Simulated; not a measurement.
# ZrSn3, PBE: a self-consistent calculation at fixed positions

Program: an electronic-structure code (development build), plane waves with its own PAW datasets. The cell is a known structure type with other elements put in, then strained and with its atoms displaced. It was generated, and needn't be a real material.

## Input

Lengths are in Å, energies in eV and positions fractional. Keys for the starting density, mixing and convergence are left out.

```yaml
crystal:
  lattice:
    - [4.562216, 0.041742, -0.046028]
    - [0.041742, 4.643404, 0.071423]
    - [-0.046028, 0.071423, 4.665608]
  atoms:
    - { symbol: Zr, position: [0.992005, 0.952446, 0.969938] }
    - { symbol: Sn, position: [0.013771, 0.585826, 0.496532] }
    - { symbol: Sn, position: [0.566651, 0.996753, 0.440484] }
    - { symbol: Sn, position: [0.49456, 0.503315, 0.925628] }
kpoints:
  mp_grid: { grid: [4, 4, 4], shift: [0.5, 0.0, 0.5] }
magnetization:
  spin_polarized: false
scf:
  occupations: { method: fermi_dirac }
  lower_state_search: "off"
hamiltonian:
  pseudopotentials: { kind: paw }
  xc: pbe
basis:
  ecutwfc: 420
```

## Result

- Free energy: -22256.0062 eV per cell, -5564.0016 eV per atom (its zero depends on the PAW datasets)
- Energy extrapolated to zero smearing: -22255.9535 eV per cell
- Valence electrons: 54
- k-points at the start of the run: 32
- Spin: not polarised

Electrons near each atom are the smooth valence density's integral over a sphere (radii in Å: Zr 1.40, Sn 1.40). The spheres may overlap, only waves up to 11 Å⁻¹ are summed, and the values aren't ionic charges.

| Atom | Electrons |
|---|---|
| Zr 1 | 10.00 |
| Sn 2 | 12.38 |
| Sn 3 | 12.31 |
| Sn 4 | 12.26 |

Long-wave Fourier components of the smooth valence density, as its integral over the cell times exp(-iG·r), in electrons:

| h k l | d, Å | Re | Im |
|---|---|---|---|
| 0 0 1 | 4.663 | -2.81 | 2.28 |
| 0 1 0 | 4.641 | -1.08 | 8.62 |
| 1 0 0 | 4.561 | -1.34 | 3.54 |
| 0 1 1 | 3.342 | -2.73 | -8.47 |
| 1 0 -1 | 3.294 | -4.16 | -2.46 |
| 1 1 0 | 3.284 | -0.36 | 11.0 |
| 0 1 -1 | 3.240 | -2.13 | 3.25 |
| 1 0 1 | 3.228 | -1.46 | -2.46 |
| 1 -1 0 | 3.223 | -0.86 | -1.24 |
| 1 -1 -1 | 2.697 | 23.1 | -7.41 |
| 1 1 1 | 2.694 | 24.3 | 1.73 |
| 1 1 -1 | 2.676 | 22.7 | -11.9 |
| 1 -1 1 | 2.608 | 24.5 | 6.03 |
| 0 0 2 | 2.332 | 18.4 | 11.1 |

This state isn't known to be the ground state.
